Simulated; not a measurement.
# Cu2Te4Ga2, PBE: a self-consistent calculation at fixed positions

Program: an electronic-structure code (development build), plane waves with its own PAW datasets. The cell is a crystal's, with a point defect. It was generated, and needn't be a real material.

## Input

Lengths are in Å, energies in eV and positions fractional. Keys for the starting density, mixing and convergence are left out.

```yaml
crystal:
  lattice:
    - [0.007801, 6.045904, -0.001221]
    - [6.053529, 0.007801, 0.002701]
    - [3.027982, 3.028065, -6.010719]
  atoms:
    - { symbol: Cu, position: [0.025914, 0.04374, 0.96235] }
    - { symbol: Cu, position: [0.779927, 0.268645, 0.48699] }
    - { symbol: Te, position: [0.374919, 0.34907, 0.751982] }
    - { symbol: Te, position: [0.648087, 0.068933, 0.251987] }
    - { symbol: Ga, position: [0.883487, 0.844607, 0.744682] }
    - { symbol: Te, position: [0.139567, 0.679291, 0.210057] }
    - { symbol: Te, position: [0.50164, 0.52836, 0.989511] }
    - { symbol: Ga, position: [0.304736, 0.759963, 0.48735] }
kpoints:
  mp_grid: { grid: [4, 4, 3], shift: [0.0, 0.5, 0.0] }
magnetization:
  spin_polarized: false
scf:
  occupations: { method: fermi_dirac }
  lower_state_search: "off"
hamiltonian:
  pseudopotentials: { kind: paw }
  xc: pbe
basis:
  ecutwfc: 420
```

## Result

- Free energy: -48733.2511 eV per cell, -6091.6564 eV per atom (its zero depends on the PAW datasets)
- Energy extrapolated to zero smearing: -48733.2019 eV per cell
- Valence electrons: 128
- k-points at the start of the run: 24
- Spin: not polarised

Electrons near each atom are the smooth valence density's integral over a sphere (radii in Å: Cu 1.40, Te 1.40, Ga 1.40). The spheres may overlap, only waves up to 11 Å⁻¹ are summed, and the values aren't ionic charges.

| Atom | Electrons |
|---|---|
| Cu 1 | 18.79 |
| Cu 2 | 18.27 |
| Te 3 | 14.31 |
| Te 4 | 14.30 |
| Ga 5 | 11.94 |
| Te 6 | 14.22 |
| Te 7 | 14.29 |
| Ga 8 | 12.24 |

Long-wave Fourier components of the smooth valence density, as the integral over the cell of the density times exp(-iG·r), in electrons:

| h k l | d, Å | Re | Im |
|---|---|---|---|
| 0 0 1 | 6.011 | 4.55 | 1.07 |
| 0 1 0 | 5.409 | 7.49 | -3.23 |
| 0 1 1 | 5.405 | 10.5 | 1.54 |
| 1 0 1 | 5.402 | 9.63 | -9.88 |
| 1 0 0 | 5.401 | 3.03 | 2.41 |
| 1 1 1 | 4.283 | 3.09 | -1.12 |
| 1 -1 0 | 4.272 | 1.47 | 6.22 |
| 1 1 0 | 3.489 | 47.2 | 23.0 |
| 1 1 2 | 3.488 | 56.9 | -45.6 |
| 1 -1 1 | 3.484 | 53.8 | 44.3 |
| 1 -1 -1 | 3.481 | 41.1 | -46.3 |
| 0 1 -1 | 3.343 | -1.38 | 8.07 |
| 1 0 2 | 3.341 | 0.17 | 4.77 |
| 0 1 2 | 3.340 | 5.00 | -3.70 |

This state isn't known to be the ground state.
